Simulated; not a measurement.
# SiK2F6, r2SCAN: a self-consistent calculation at fixed positions

Program: an electronic-structure code (development build), plane waves with its own PAW datasets. The cell matches entry 2101382 of the Crystallography Open Database, at 0.969 times its volume per atom.

## Input

Lengths are in Å, energies in eV and positions fractional. Keys for the starting density, mixing and convergence are left out.

```yaml
crystal:
  lattice:
    - [0.0, 3.98114388, 3.98114388]
    - [3.98114388, 0.0, 3.98114388]
    - [3.98114388, 3.98114388, 0.0]
  atoms:
    - { symbol: Si, position: [0.0, 0.0, 0.0] }
    - { symbol: K, position: [0.25, 0.25, 0.25] }
    - { symbol: K, position: [0.75, 0.75, 0.75] }
    - { symbol: F, position: [0.7905, 0.2095, 0.2095] }
    - { symbol: F, position: [0.2095, 0.7905, 0.2095] }
    - { symbol: F, position: [0.2095, 0.7905, 0.7905] }
    - { symbol: F, position: [0.7905, 0.2095, 0.7905] }
    - { symbol: F, position: [0.2095, 0.2095, 0.7905] }
    - { symbol: F, position: [0.7905, 0.7905, 0.2095] }
kpoints:
  mp_grid: { grid: [4, 4, 4], shift: [0.0, 0.0, 0.0] }
magnetization:
  spin_polarized: false
scf:
  occupations: { method: methfessel_paxton, width: 0.047 }
hamiltonian:
  pseudopotentials: { kind: paw }
  xc: r2scan
basis:
  ecutwfc: 500
```

## Result

- Free energy: -8595.8452 eV per cell, -955.0939 eV per atom (its zero depends on the PAW datasets)
- Energy extrapolated to zero smearing: -8595.8452 eV per cell
- Valence electrons: 64
- k-points at the start of the run: 8
- Spin: not polarised

Electrons near each atom are the smooth valence density's integral over a sphere (radii in Å: Si 1.40, K 1.40, F 0.96). The spheres may overlap, only waves up to 11 Å⁻¹ are summed, and the values aren't ionic charges.

| Atom | Electrons |
|---|---|
| Si 1 | 8.70 |
| K 2 | 7.83 |
| K 3 | 7.83 |
| F 4 | 6.85 |
| F 5 | 6.85 |
| F 6 | 6.85 |
| F 7 | 6.85 |
| F 8 | 6.85 |
| F 9 | 6.85 |

Long-wave Fourier components of the smooth valence density, as its integral over the cell times exp(-iG·r), in electrons:

| h k l | d, Å | Re | Im |
|---|---|---|---|
| 0 0 1 | 4.597 | 11.6 | 0.00 |
| 0 1 0 | 4.597 | 11.6 | 0.00 |
| 1 0 0 | 4.597 | 11.6 | 0.00 |
| 1 1 1 | 4.597 | 11.6 | 0.00 |
| 0 1 1 | 3.981 | 3.10 | 0.00 |
| 1 0 1 | 3.981 | 3.10 | 0.00 |
| 1 1 0 | 3.981 | 3.10 | 0.00 |
| 0 1 -1 | 2.815 | 2.25 | 0.00 |
| 1 0 -1 | 2.815 | 2.25 | 0.00 |
| 1 1 2 | 2.815 | 2.25 | 0.00 |
| 1 2 1 | 2.815 | 2.25 | 0.00 |
| 1 -1 0 | 2.815 | 2.25 | 0.00 |
| 2 1 1 | 2.815 | 2.25 | 0.00 |
| 0 1 2 | 2.401 | -1.45 | 0.00 |

This state isn't known to be the ground state.
